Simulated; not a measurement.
# Tb2Al3As2, PBE: a self-consistent calculation at fixed positions

Program: an electronic-structure code (development build), plane waves with its own PAW datasets. The cell is a known structure type with other elements put in, then strained and with its atoms displaced. It was generated, and needn't be a real material.

## Input

Lengths are in Å, energies in eV and positions fractional. Keys for the starting density, mixing and convergence are left out.

```yaml
crystal:
  lattice:
    - [-0.023914, 4.247784, 0.002191]
    - [5.343605, -2.15402, -0.023775]
    - [1.361202, -0.011041, -6.804051]
  atoms:
    - { symbol: Tb, position: [0.642707, 0.233865, 0.69864], spin: 6.0 }
    - { symbol: Tb, position: [0.391316, 0.834679, 0.325102], spin: -6.0 }
    - { symbol: Al, position: [0.884104, 0.950738, 0.050436], spin: 0.0 }
    - { symbol: Al, position: [0.227821, 0.587134, 0.894225], spin: 0.0 }
    - { symbol: Al, position: [0.757745, 0.415618, 0.128871], spin: 0.0 }
    - { symbol: As, position: [0.091396, 0.190411, 0.339653], spin: 0.0 }
    - { symbol: As, position: [0.922077, 0.778797, 0.670394], spin: 0.0 }
kpoints:
  mp_grid: { grid: [5, 4, 3], shift: [0.5, 0.0, 0.0] }
magnetization:
  spin_polarized: true
scf:
  occupations: { method: fermi_dirac }
hamiltonian:
  pseudopotentials: { kind: paw }
  xc: pbe
basis:
  ecutwfc: 420
```

## Result

- Free energy: -31214.7236 eV per cell, -4459.2462 eV per atom (its zero depends on the PAW datasets)
- Energy extrapolated to zero smearing: -31214.5086 eV per cell
- Valence electrons: 77
- k-points at the start of the run: 31
- Spin: collinear
- Total spin moment of the cell: about 0.0 μB

Electrons near each atom are the smooth valence density's integral over a sphere (radii in Å: Tb 1.40, Al 1.40, As 1.40). The spheres may overlap, only waves up to 11 Å⁻¹ are summed, and the values aren't ionic charges. The spin moments are the program's own, from other spheres that don't overlap.

| Atom | Electrons | Spin moment, μB |
|---|---|---|
| Tb 1 | 16.73 | 5.75 |
| Tb 2 | 16.89 | -5.73 |
| Al 3 | 2.09 | 0.00 |
| Al 4 | 2.15 | 0.00 |
| Al 5 | 2.11 | 0.00 |
| As 6 | 14.18 | 0.00 |
| As 7 | 14.16 | 0.00 |

Long-wave Fourier components of the smooth valence density, as its integral over the cell times exp(-iG·r), in electrons:

| h k l | d, Å | Re | Im |
|---|---|---|---|
| 0 0 1 | 6.798 | -21.5 | 0.47 |
| 0 1 0 | 5.223 | 15.2 | -0.80 |
| 0 1 1 | 4.612 | -3.90 | -7.87 |
| 1 -1 0 | 3.950 | -8.13 | -4.62 |
| 1 0 0 | 3.920 | 2.02 | 2.00 |
| 0 1 -1 | 3.791 | -10.7 | 6.43 |
| 1 -1 -1 | 3.535 | -22.3 | 2.62 |
| 1 0 1 | 3.511 | -26.9 | 3.61 |
| 0 0 2 | 3.399 | -27.2 | 2.76 |
| 1 -1 1 | 3.307 | 22.8 | -0.03 |
| 1 0 -1 | 3.292 | 22.4 | -0.26 |
| 0 1 2 | 3.152 | -5.35 | 8.03 |
| 1 -2 0 | 2.707 | -4.87 | 3.11 |
| 1 -1 -2 | 2.680 | 24.2 | 4.97 |

This state isn't known to be the ground state. An open f shell has many self-consistent states, and a run often ends in a higher one.
